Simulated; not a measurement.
# Se4Ag4Bi4, PBE: a self-consistent calculation at fixed positions

Program: an electronic-structure code (development build), plane waves with its own PAW datasets. The cell is a known structure type with other elements put in, at an estimated volume. It was generated, and needn't be a real material.

## Input

Lengths are in Å, energies in eV and positions fractional. Keys for the starting density, mixing and convergence are left out.

```yaml
crystal:
  lattice:
    - [7.614901, 0.0, 0.0]
    - [0.0, 4.723916, 0.0]
    - [0.0, 0.0, 8.85193]
  atoms:
    - { symbol: Se, position: [0.3179, 0.25, 0.1048] }
    - { symbol: Se, position: [0.1821, 0.75, 0.6048] }
    - { symbol: Se, position: [0.8179, 0.25, 0.3952] }
    - { symbol: Se, position: [0.6821, 0.75, 0.8952] }
    - { symbol: Ag, position: [0.6706, 0.25, 0.0822] }
    - { symbol: Ag, position: [0.8294, 0.75, 0.5822] }
    - { symbol: Ag, position: [0.1706, 0.25, 0.4178] }
    - { symbol: Ag, position: [0.3294, 0.75, 0.9178] }
    - { symbol: Bi, position: [0.5005, 0.25, 0.6772] }
    - { symbol: Bi, position: [0.9995, 0.75, 0.1772] }
    - { symbol: Bi, position: [0.0005, 0.25, 0.8228] }
    - { symbol: Bi, position: [0.4995, 0.75, 0.3228] }
kpoints:
  mp_grid: { grid: [3, 4, 2], shift: [0.0, 0.5, 0.5] }
magnetization:
  spin_polarized: false
scf:
  occupations: { method: gaussian, width: 0.0297 }
  lower_state_search: "off"
hamiltonian:
  pseudopotentials: { kind: paw }
  xc: pbe
basis:
  ecutwfc: 420
```

## Result

- Free energy: -101822.9800 eV per cell, -8485.2483 eV per atom (its zero depends on the PAW datasets)
- Energy extrapolated to zero smearing: -101822.9762 eV per cell
- Valence electrons: 200
- k-points at the start of the run: 4
- Spin: not polarised

Electrons near each atom are the smooth valence density's integral over a sphere (radii in Å: Se 1.40, Ag 1.40, Bi 1.40). The spheres may overlap, only waves up to 11 Å⁻¹ are summed, and the values aren't ionic charges.

| Atom | Electrons |
|---|---|
| Se 1 | 14.83 |
| Se 2 | 14.83 |
| Se 3 | 14.83 |
| Se 4 | 14.83 |
| Ag 5 | 17.91 |
| Ag 6 | 17.91 |
| Ag 7 | 17.91 |
| Ag 8 | 17.91 |
| Bi 9 | 12.56 |
| Bi 10 | 12.56 |
| Bi 11 | 12.56 |
| Bi 12 | 12.56 |

Long-wave Fourier components of the smooth valence density, as its integral over the cell times exp(-iG·r), in electrons:

| h k l | d, Å | Re | Im |
|---|---|---|---|
| 1 0 1 | 5.773 | -25.0 | 0.00 |
| 1 0 -1 | 5.773 | -25.0 | 0.00 |
| 0 0 2 | 4.426 | 18.9 | 0.00 |
| 0 1 1 | 4.168 | -24.4 | 0.00 |
| 0 1 -1 | 4.168 | 24.4 | 0.00 |
| 1 0 2 | 3.827 | 0.38 | 0.00 |
| 1 0 -2 | 3.827 | -0.38 | 0.00 |
| 2 0 0 | 3.808 | -25.3 | 0.00 |
| 1 1 1 | 3.656 | 8.53 | 0.00 |
| 1 1 -1 | 3.656 | 8.53 | 0.00 |
| 1 -1 1 | 3.656 | -8.53 | 0.00 |
| 1 -1 -1 | 3.656 | -8.53 | 0.00 |
| 2 0 1 | 3.498 | -1.05 | 0.00 |
| 2 0 -1 | 3.498 | 1.05 | 0.00 |

This state isn't known to be the ground state.
